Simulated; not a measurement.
# Cl, PBE: a self-consistent calculation at fixed positions

Program: an electronic-structure code (development build), plane waves with its own PAW datasets. The system is an isolated atom, molecule or cluster in a periodic box.

## Input

Lengths are in Å, energies in eV and positions fractional. Keys for the starting density, mixing and convergence are left out.

```yaml
crystal:
  lattice:
    - [8.910249, 0.0, 0.0]
    - [0.0, 8.910249, 0.0]
    - [0.0, 0.0, 8.910249]
  atoms:
    - { symbol: Cl, position: [0.5, 0.5, 0.5], spin: 1.0 }
kpoints:
  mp_grid: { grid: [1, 1, 1], shift: [0.0, 0.0, 0.0] }
magnetization:
  spin_polarized: true
scf:
  occupations: { method: gaussian, width: 0.0164 }
hamiltonian:
  pseudopotentials: { kind: paw }
  xc: pbe
basis:
  ecutwfc: 420
```

## Result

- Free energy: -1078.0156 eV per cell, -1078.0156 eV per atom (its zero depends on the PAW datasets)
- Energy extrapolated to zero smearing: -1078.0156 eV per cell
- Valence electrons: 7
- k-points at the start of the run: 1 (the crystal's symmetry wasn't imposed)
- Spin: collinear
- Total spin moment of the cell: about 1.0 μB

Electrons near each atom are the smooth valence density's integral over a sphere (radii in Å: Cl 1.28). The spheres may overlap, only waves up to 11 Å⁻¹ are summed, and the values aren't ionic charges. The spin moments are the program's own, from other spheres that don't overlap.

| Atom | Electrons | Spin moment, μB |
|---|---|---|
| Cl 1 | 5.82 | 1.00 |

Long-wave Fourier components of the smooth valence density, as its integral over the cell times exp(-iG·r), in electrons:

| h k l | d, Å | Re | Im |
|---|---|---|---|
| 0 0 1 | 8.910 | -6.45 | 0.00 |
| 0 1 0 | 8.910 | -6.43 | 0.00 |
| 1 0 0 | 8.910 | -6.40 | 0.00 |
| 0 1 1 | 6.301 | 6.01 | 0.00 |
| 0 1 -1 | 6.301 | 5.85 | 0.00 |
| 1 0 1 | 6.301 | 5.94 | 0.00 |
| 1 0 -1 | 6.301 | 5.87 | 0.00 |
| 1 1 0 | 6.301 | 5.91 | 0.00 |
| 1 -1 0 | 6.301 | 5.85 | 0.00 |
| 1 1 1 | 5.144 | -5.57 | 0.00 |
| 1 1 -1 | 5.144 | -5.35 | 0.00 |
| 1 -1 1 | 5.144 | -5.37 | 0.00 |
| 1 -1 -1 | 5.144 | -5.44 | 0.00 |
| 0 0 2 | 4.455 | 5.08 | 0.00 |

This state isn't known to be the ground state.
